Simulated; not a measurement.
# S2Be4O6F2, PBE: a self-consistent calculation at fixed positions

Program: an electronic-structure code (development build), plane waves with its own PAW datasets. The cell is a known structure type with other elements put in, then strained and with its atoms displaced. It was generated, and needn't be a real material.

## Input

Lengths are in Å, energies in eV and positions fractional. Keys for the starting density, mixing and convergence are left out.

```yaml
crystal:
  lattice:
    - [4.854777, -0.007829, -0.009183]
    - [-2.434169, 4.12543, 0.022191]
    - [-2.446843, 1.415806, 8.985977]
  atoms:
    - { symbol: S, position: [0.744269, 0.265368, 0.243017] }
    - { symbol: S, position: [0.241984, 0.721864, 0.76523] }
    - { symbol: Be, position: [0.417834, 0.50671, 0.308584] }
    - { symbol: Be, position: [0.077971, 0.938634, 0.19594] }
    - { symbol: Be, position: [0.575276, 0.442124, 0.695892] }
    - { symbol: Be, position: [0.943793, 0.106369, 0.793275] }
    - { symbol: O, position: [0.023851, 0.226155, 0.259787] }
    - { symbol: O, position: [0.747383, 0.556557, 0.224975] }
    - { symbol: O, position: [0.445487, 0.939338, 0.25122] }
    - { symbol: O, position: [0.985012, 0.798456, 0.749988] }
    - { symbol: O, position: [0.283826, 0.441584, 0.771982] }
    - { symbol: O, position: [0.493751, 0.022318, 0.755536] }
    - { symbol: F, position: [0.486505, 0.45362, 0.492135] }
    - { symbol: F, position: [0.985841, 0.998135, 0.979799] }
kpoints:
  mp_grid: { grid: [4, 5, 2], shift: [0.5, 0.0, 0.0] }
magnetization:
  spin_polarized: false
scf:
  occupations: { method: fermi_dirac }
  lower_state_search: "off"
hamiltonian:
  pseudopotentials: { kind: paw }
  xc: pbe
basis:
  ecutwfc: 420
```

## Result

- Free energy: -7184.1060 eV per cell, -513.1504 eV per atom (its zero depends on the PAW datasets)
- Energy extrapolated to zero smearing: -7183.9674 eV per cell
- Valence electrons: 70
- k-points at the start of the run: 20
- Spin: not polarised

Electrons near each atom are the smooth valence density's integral over a sphere (radii in Å: S 1.32, Be 1.31, O 0.95, F 0.96). The spheres may overlap, only waves up to 11 Å⁻¹ are summed, and the values aren't ionic charges.

| Atom | Electrons |
|---|---|
| S 1 | 9.96 |
| S 2 | 10.35 |
| Be 3 | 2.89 |
| Be 4 | 2.71 |
| Be 5 | 2.44 |
| Be 6 | 3.23 |
| O 7 | 6.10 |
| O 8 | 6.20 |
| O 9 | 5.98 |
| O 10 | 6.08 |
| O 11 | 6.11 |
| O 12 | 6.22 |
| F 13 | 6.72 |
| F 14 | 6.72 |

Long-wave Fourier components of the smooth valence density, as its integral over the cell times exp(-iG·r), in electrons:

| h k l | d, Å | Re | Im |
|---|---|---|---|
| 0 0 1 | 8.975 | 2.12 | 0.58 |
| 0 0 2 | 4.488 | -28.8 | 3.58 |
| 1 -1 -1 | 4.144 | -0.54 | -0.57 |
| 1 0 0 | 4.128 | -0.66 | -2.23 |
| 0 1 0 | 4.069 | 1.59 | -1.33 |
| 1 -1 0 | 3.991 | 5.02 | -1.94 |
| 1 0 -1 | 3.988 | -0.51 | 0.57 |
| 0 1 1 | 3.950 | 1.63 | 4.09 |
| 1 -1 -2 | 3.569 | 22.5 | -1.40 |
| 1 0 1 | 3.551 | 23.9 | 1.34 |
| 0 1 -1 | 3.502 | 19.7 | 0.60 |
| 1 0 -2 | 3.299 | -3.16 | 1.24 |
| 1 -1 1 | 3.294 | 0.57 | 2.99 |
| 0 1 2 | 3.286 | -0.72 | -0.86 |

This state isn't known to be the ground state.
